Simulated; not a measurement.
# HoBaFe2O5, PBE: a self-consistent calculation at fixed positions

Program: an electronic-structure code (development build), plane waves with its own PAW datasets. The cell is strained, with displaced atoms. It was generated, and needn't be a real material.

## Input

Lengths are in Å, energies in eV and positions fractional. Keys for the starting density, mixing and convergence are left out.

```yaml
crystal:
  lattice:
    - [4.027039, -0.010099, -0.000177]
    - [-0.010088, 3.99138, -0.1698]
    - [-0.000341, -0.327493, 7.773514]
  atoms:
    - { symbol: Ho, position: [0.006327, 0.985249, 0.493327] }
    - { symbol: Ba, position: [0.043582, 0.012612, 0.987277] }
    - { symbol: Fe, position: [0.483916, 0.499952, 0.253563] }
    - { symbol: Fe, position: [0.534062, 0.514371, 0.756538] }
    - { symbol: O, position: [0.494387, 0.523344, 0.992426] }
    - { symbol: O, position: [0.491993, 0.995314, 0.298939] }
    - { symbol: O, position: [0.496991, 0.034666, 0.719617] }
    - { symbol: O, position: [0.963813, 0.52625, 0.351207] }
    - { symbol: O, position: [0.018284, 0.55746, 0.681594] }
kpoints:
  mp_grid: { grid: [5, 5, 3], shift: [0.5, 0.0, 0.5] }
magnetization:
  spin_polarized: false
scf:
  occupations: { method: fermi_dirac }
  lower_state_search: "off"
hamiltonian:
  pseudopotentials: { kind: paw }
  xc: pbe
basis:
  ecutwfc: 420
```

## Result

- Free energy: -29067.8037 eV per cell, -3229.7560 eV per atom (its zero depends on the PAW datasets)
- Energy extrapolated to zero smearing: -29067.3096 eV per cell
- Valence electrons: 93
- k-points at the start of the run: 38
- Spin: not polarised

Electrons near each atom are the smooth valence density's integral over a sphere (radii in Å: Ho 1.40, Ba 1.40, Fe 1.40, O 0.95). The spheres may overlap, only waves up to 11 Å⁻¹ are summed, and the values aren't ionic charges.

| Atom | Electrons |
|---|---|
| Ho 1 | 18.99 |
| Ba 2 | 7.40 |
| Fe 3 | 15.69 |
| Fe 4 | 16.09 |
| O 5 | 5.65 |
| O 6 | 5.60 |
| O 7 | 5.60 |
| O 8 | 5.63 |
| O 9 | 5.58 |

Long-wave Fourier components of the smooth valence density, as its integral over the cell times exp(-iG·r), in electrons:

| h k l | d, Å | Re | Im |
|---|---|---|---|
| 0 0 1 | 7.753 | -13.7 | 0.90 |
| 1 0 0 | 4.027 | -9.80 | -0.60 |
| 0 1 0 | 3.981 | -9.51 | 4.68 |
| 0 0 2 | 3.876 | -13.6 | 6.31 |
| 0 1 -1 | 3.669 | -12.4 | -1.40 |
| 1 0 -1 | 3.574 | -15.9 | -1.19 |
| 1 0 1 | 3.573 | -20.9 | -0.80 |
| 0 1 1 | 3.425 | -13.9 | -2.62 |
| 0 1 -2 | 2.902 | 30.8 | 0.47 |
| 1 -1 0 | 2.838 | 25.3 | -5.63 |
| 1 1 0 | 2.824 | 24.8 | -0.81 |
| 1 0 -2 | 2.793 | 37.5 | -2.04 |
| 1 0 2 | 2.792 | 35.1 | -2.72 |
| 1 -1 1 | 2.718 | 3.48 | 2.65 |

This state isn't known to be the ground state.
